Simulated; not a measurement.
# SeISb, HSE06 with spin-orbit coupling: a self-consistent calculation at fixed positions

Program: an electronic-structure code (development build), plane waves with its own PAW datasets. The cell is a known structure type with other elements put in, at an estimated volume. It was generated, and needn't be a real material.

## Input

Lengths are in Å, energies in eV and positions fractional. Keys for the starting density, mixing and convergence are left out.

```yaml
crystal:
  lattice:
    - [4.183385, 0.0, 0.0]
    - [-2.091693, 3.622921, 0.0]
    - [0.0, 0.0, 6.579254]
  atoms:
    - { symbol: Se, position: [0.6667, 0.3333, 0.4227] }
    - { symbol: I, position: [0.3333, 0.6667, 0.7214] }
    - { symbol: Sb, position: [0.0, 0.0, 0.0] }
kpoints:
  mp_grid: { grid: [3, 3, 2], shift: [0, 0, 0] }
magnetization:
  noncollinear: true
  spin_orbit: true
scf:
  occupations: { method: fermi_dirac, width: 0.0231 }
hamiltonian:
  pseudopotentials: { kind: paw_fr }
  xc: hse06
basis:
  ecutwfc: 420
```

## Result

The hybrid ran on the mesh above. Its free energy and density were then corrected to a 5×5×3 mesh, by adding the change that a PBE run showed between the two meshes.

- Free energy: -19469.7008 eV per cell, -6489.9003 eV per atom (its zero depends on the PAW datasets)
- Valence electrons: 48
- k-points at the start of the run: 8
- Spin: spinor wavefunctions, with every site's spin moment under 0.01 μB

Electrons near each atom are the smooth valence density's integral over a sphere (radii in Å: Se 1.40, I 1.40, Sb 1.40). The spheres may overlap, only waves up to 11 Å⁻¹ are summed, and the values aren't ionic charges.

| Atom | Electrons |
|---|---|
| Se 1 | 14.74 |
| I 2 | 14.92 |
| Sb 3 | 12.80 |

Long-wave Fourier components of the smooth valence density, as the integral over the cell of the density times exp(-iG·r), in electrons:

| h k l | d, Å | Re | Im |
|---|---|---|---|
| 0 0 1 | 6.579 | -2.66 | 7.74 |
| 0 1 0 | 3.623 | -1.73 | -0.46 |
| 1 0 0 | 3.623 | -1.73 | 0.46 |
| 1 -1 0 | 3.623 | -1.74 | -0.46 |
| 0 0 2 | 3.290 | 5.80 | 5.88 |
| 0 1 1 | 3.174 | 1.58 | 4.48 |
| 0 1 -1 | 3.174 | 28.5 | 9.54 |
| 1 0 1 | 3.174 | 28.5 | -9.54 |
| 1 0 -1 | 3.174 | 1.58 | -4.48 |
| 1 -1 1 | 3.174 | 1.59 | 4.47 |
| 1 -1 -1 | 3.174 | 28.5 | 9.54 |
| 0 1 2 | 2.435 | 17.6 | -13.6 |
| 0 1 -2 | 2.435 | -0.52 | -8.85 |
| 1 0 2 | 2.435 | -0.52 | 8.85 |

This state isn't known to be the ground state.
